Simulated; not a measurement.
# Ag5Sr, a composed functional: a self-consistent calculation at fixed positions

Program: an electronic-structure code (development build), plane waves with its own PAW datasets. The cell matches entry 1509929 of the Crystallography Open Database, at 0.984 times its volume per atom.

## Input

Lengths are in Å, energies in eV and positions fractional. Keys for the starting density, mixing and convergence are left out.

```yaml
crystal:
  lattice:
    - [5.64378666, 0.0, 0.0]
    - [-2.82189333, 4.88765848, 0.0]
    - [0.0, 0.0, 4.59359482]
  atoms:
    - { symbol: Ag, position: [0.3333, 0.6667, 0.0] }
    - { symbol: Ag, position: [0.6666, 0.3333, 0.0] }
    - { symbol: Ag, position: [0.5, 0.0, 0.5] }
    - { symbol: Ag, position: [0.5, 0.5, 0.5] }
    - { symbol: Ag, position: [0.0, 0.5, 0.5] }
    - { symbol: Sr, position: [0.0, 0.0, 0.0] }
kpoints:
  mp_grid: { grid: [4, 4, 4], shift: [0.0, 0.0, 0.0] }
magnetization:
  spin_polarized: false
scf:
  occupations: { method: fermi_dirac }
  lower_state_search: "off"
hamiltonian:
  pseudopotentials: { kind: paw }
  xc: { exchange: r2scan, correlation: pbesol }
basis:
  ecutwfc: 500
```

## Result

- Free energy: -41625.3429 eV per cell, -6937.5572 eV per atom (its zero depends on the PAW datasets)
- Energy extrapolated to zero smearing: -41625.2944 eV per cell
- Valence electrons: 105
- k-points at the start of the run: 21
- Spin: not polarised

Electrons near each atom are the smooth valence density's integral over a sphere (radii in Å: Ag 1.40, Sr 1.40). The spheres may overlap, only waves up to 11 Å⁻¹ are summed, and the values aren't ionic charges.

| Atom | Electrons |
|---|---|
| Ag 1 | 18.16 |
| Ag 2 | 18.16 |
| Ag 3 | 18.16 |
| Ag 4 | 18.16 |
| Ag 5 | 18.16 |
| Sr 6 | 8.00 |

Long-wave Fourier components of the smooth valence density, as its integral over the cell times exp(-iG·r), in electrons:

| h k l | d, Å | Re | Im |
|---|---|---|---|
| 1 0 0 | 4.888 | -25.3 | -0.01 |
| 1 -1 0 | 4.888 | -25.3 | -0.01 |
| 0 1 0 | 4.888 | -25.3 | 0.00 |
| 0 0 1 | 4.594 | -9.02 | 0.00 |
| 1 0 1 | 3.347 | 5.19 | 0.00 |
| 1 0 -1 | 3.347 | 5.19 | 0.00 |
| 1 -1 1 | 3.347 | 5.19 | 0.00 |
| 1 -1 -1 | 3.347 | 5.19 | 0.00 |
| 0 1 1 | 3.347 | 5.20 | 0.00 |
| 0 1 -1 | 3.347 | 5.20 | 0.00 |
| 2 -1 0 | 2.822 | 16.3 | 0.02 |
| 1 1 0 | 2.822 | 16.3 | 0.01 |
| 1 -2 0 | 2.822 | 16.3 | 0.01 |
| 2 0 0 | 2.444 | 24.7 | -0.01 |

This state isn't known to be the ground state.
